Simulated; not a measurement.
# Co2TaGa, PBE: a self-consistent calculation at fixed positions

Program: an electronic-structure code (development build), plane waves with its own PAW datasets. The cell is strained, with displaced atoms. It was generated, and needn't be a real material.

## Input

Lengths are in Å, energies in eV and positions fractional. Keys for the starting density, mixing and convergence are left out.

```yaml
crystal:
  lattice:
    - [0.031469, 3.00758, 3.060104]
    - [3.00185, -0.029718, 3.12129]
    - [2.92583, 2.992747, 0.046302]
  atoms:
    - { symbol: Co, position: [0.250007, 0.262606, 0.261702] }
    - { symbol: Co, position: [0.743054, 0.756965, 0.751481] }
    - { symbol: Ta, position: [0.489008, 0.498298, 0.509496] }
    - { symbol: Ga, position: [0.037375, 0.008563, 0.999223] }
kpoints:
  mp_grid: { grid: [5, 5, 5], shift: [0.0, 0.0, 0.5] }
magnetization:
  spin_polarized: false
scf:
  occupations: { method: fermi_dirac }
  lower_state_search: "off"
hamiltonian:
  pseudopotentials: { kind: paw }
  xc: pbe
basis:
  ecutwfc: 420
```

## Result

- Free energy: -23968.6638 eV per cell, -5992.1660 eV per atom (its zero depends on the PAW datasets)
- Energy extrapolated to zero smearing: -23968.5889 eV per cell
- Valence electrons: 60
- k-points at the start of the run: 63
- Spin: not polarised

Electrons near each atom are the smooth valence density's integral over a sphere (radii in Å: Co 1.39, Ta 1.40, Ga 1.40). The spheres may overlap, only waves up to 11 Å⁻¹ are summed, and the values aren't ionic charges.

| Atom | Electrons |
|---|---|
| Co 1 | 16.98 |
| Co 2 | 16.98 |
| Ta 3 | 11.34 |
| Ga 4 | 12.43 |

Long-wave Fourier components of the smooth valence density, as the integral over the cell of the density times exp(-iG·r), in electrons:

| h k l | d, Å | Re | Im |
|---|---|---|---|
| 0 1 0 | 3.539 | 1.61 | -0.59 |
| 1 1 1 | 3.492 | 3.70 | -3.07 |
| 1 0 0 | 3.445 | 1.34 | -2.82 |
| 0 0 1 | 3.421 | 1.35 | 0.54 |
| 1 1 0 | 3.066 | -10.0 | -1.07 |
| 1 0 1 | 3.015 | -9.87 | -1.53 |
| 0 1 1 | 2.946 | -9.53 | 1.83 |
| 1 2 1 | 2.163 | 31.0 | -5.20 |
| 0 1 -1 | 2.155 | 31.5 | -0.56 |
| 2 1 1 | 2.145 | 30.3 | -4.46 |
| 1 -1 0 | 2.123 | 31.0 | 0.60 |
| 1 1 2 | 2.092 | 30.2 | -4.53 |
| 1 0 -1 | 2.088 | 30.4 | 0.03 |
| 1 2 0 | 1.863 | 4.27 | -2.57 |

This state isn't known to be the ground state. Spin polarisation was switched off, and a magnetic state may lie much lower.
